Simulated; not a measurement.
# Ir4Pr2, a composed functional: a self-consistent calculation at fixed positions

Program: an electronic-structure code (development build), plane waves with its own PAW datasets. The cell is a known structure type with other elements put in, at an estimated volume. It was generated, and needn't be a real material.

## Input

Lengths are in Å, energies in eV and positions fractional. Keys for the starting density, mixing and convergence are left out.

```yaml
crystal:
  lattice:
    - [0.0, 3.810892, 3.810892]
    - [3.810892, 0.0, 3.810892]
    - [3.810892, 3.810892, 0.0]
  atoms:
    - { symbol: Ir, position: [0.625, 0.625, 0.625] }
    - { symbol: Ir, position: [0.125, 0.625, 0.625] }
    - { symbol: Ir, position: [0.625, 0.625, 0.125] }
    - { symbol: Ir, position: [0.625, 0.125, 0.625] }
    - { symbol: Pr, position: [0.0, 0.0, 0.0] }
    - { symbol: Pr, position: [0.25, 0.25, 0.25] }
kpoints:
  mp_grid: { grid: [2, 2, 2], shift: [0, 0, 0] }
magnetization:
  spin_polarized: false
scf:
  occupations: { method: fermi_dirac }
hamiltonian:
  pseudopotentials: { kind: paw }
  xc: { exchange: pbe, correlation: pbe, exx: { coeff: 0.227 } }
basis:
  ecutwfc: 420
```

## Result

The hybrid ran on the mesh above. Its free energy and density were then corrected to a 4×4×4 mesh, by adding the change that a PBE run showed between the two meshes.

- Free energy: -61611.5337 eV per cell, -10268.5890 eV per atom (its zero depends on the PAW datasets)
- Valence electrons: 94
- k-points at the start of the run: 3
- Spin: not polarised

Electrons near each atom are the smooth valence density's integral over a sphere (radii in Å: Ir 1.40, Pr 1.40). The spheres may overlap, only waves up to 11 Å⁻¹ are summed, and the values aren't ionic charges.

| Atom | Electrons |
|---|---|
| Ir 1 | 16.16 |
| Ir 2 | 16.16 |
| Ir 3 | 16.16 |
| Ir 4 | 16.16 |
| Pr 5 | 10.48 |
| Pr 6 | 10.48 |

Long-wave Fourier components of the smooth valence density, as its integral over the cell times exp(-iG·r), in electrons:

| h k l | d, Å | Re | Im |
|---|---|---|---|
| 0 0 1 | 4.400 | -10.2 | 10.2 |
| 0 1 0 | 4.400 | -10.2 | 10.2 |
| 1 0 0 | 4.400 | -10.2 | 10.2 |
| 1 1 1 | 4.400 | -10.2 | -10.2 |
| 0 1 -1 | 2.695 | 9.21 | 0.00 |
| 1 0 -1 | 2.695 | 9.21 | 0.00 |
| 1 1 2 | 2.695 | 9.21 | 0.00 |
| 1 2 1 | 2.695 | 9.21 | 0.00 |
| 1 -1 0 | 2.695 | 9.21 | 0.00 |
| 2 1 1 | 2.695 | 9.21 | 0.00 |
| 1 1 -1 | 2.298 | 13.6 | -13.6 |
| 1 2 0 | 2.298 | 13.6 | 13.6 |
| 2 1 0 | 2.298 | 13.6 | 13.6 |
| 2 2 1 | 2.298 | 13.6 | -13.6 |

A later search on this cell and these settings reached a state 99 meV per atom lower, so the state above isn't the ground state.
